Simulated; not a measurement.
# Pb2SeO6, r2SCAN: a self-consistent calculation at fixed positions

Program: an electronic-structure code (development build), plane waves with its own PAW datasets. The cell is a crystal's, with a point defect. It was generated, and needn't be a real material.

## Input

Lengths are in Å, energies in eV and positions fractional. Keys for the starting density, mixing and convergence are left out.

```yaml
crystal:
  lattice:
    - [4.604711, 0.021506, -0.034412]
    - [0.026097, 5.350244, -0.177926]
    - [-1.962902, -0.214155, 6.299634]
  atoms:
    - { symbol: Pb, position: [0.626915, 0.249534, 0.297773] }
    - { symbol: Pb, position: [0.356401, 0.751916, 0.687804] }
    - { symbol: Se, position: [0.916288, 0.251754, 0.831008] }
    - { symbol: O, position: [0.710372, 0.750982, 0.11651] }
    - { symbol: O, position: [0.290409, 0.25021, 0.87814] }
    - { symbol: O, position: [0.181974, 0.530141, 0.337249] }
    - { symbol: O, position: [0.798665, 0.023863, 0.635332] }
    - { symbol: O, position: [0.792356, 0.500662, 0.659782] }
    - { symbol: O, position: [0.208981, 0.957821, 0.337125] }
kpoints:
  mp_grid: { grid: [4, 4, 3], shift: [0.5, 0.5, 0.0] }
magnetization:
  spin_polarized: false
scf:
  occupations: { method: fermi_dirac }
  lower_state_search: "off"
hamiltonian:
  pseudopotentials: { kind: paw }
  xc: r2scan
basis:
  ecutwfc: 500
```

## Result

- Free energy: -32717.5813 eV per cell, -3635.2868 eV per atom (its zero depends on the PAW datasets)
- Energy extrapolated to zero smearing: -32717.4745 eV per cell
- Valence electrons: 80
- k-points at the start of the run: 24
- Spin: not polarised

Electrons near each atom are the smooth valence density's integral over a sphere (radii in Å: Pb 1.40, Se 1.40, O 0.95). The spheres may overlap, only waves up to 11 Å⁻¹ are summed, and the values aren't ionic charges.

| Atom | Electrons |
|---|---|
| Pb 1 | 11.65 |
| Pb 2 | 11.70 |
| Se 3 | 16.79 |
| O 4 | 5.21 |
| O 5 | 5.78 |
| O 6 | 5.31 |
| O 7 | 5.78 |
| O 8 | 5.69 |
| O 9 | 5.28 |

Long-wave Fourier components of the smooth valence density, as its integral over the cell times exp(-iG·r), in electrons:

| h k l | d, Å | Re | Im |
|---|---|---|---|
| 0 0 1 | 6.274 | -5.28 | 11.5 |
| 0 1 0 | 5.341 | -0.12 | -11.9 |
| 1 0 0 | 4.386 | 1.81 | 6.03 |
| 1 0 -1 | 4.254 | 5.37 | -6.64 |
| 0 1 -1 | 4.206 | -3.06 | -7.08 |
| 0 1 1 | 3.941 | 1.96 | -7.89 |
| 1 -1 0 | 3.408 | -12.5 | 8.31 |
| 1 1 -1 | 3.385 | -27.9 | -9.62 |
| 1 1 0 | 3.372 | 10.8 | -9.04 |
| 1 -1 -1 | 3.274 | 26.4 | 7.65 |
| 1 0 1 | 3.170 | 1.15 | 11.0 |
| 0 0 2 | 3.137 | -23.5 | 7.56 |
| 1 0 -2 | 3.025 | -11.6 | -9.59 |
| 0 1 -2 | 2.786 | -22.2 | 6.04 |

This state isn't known to be the ground state.
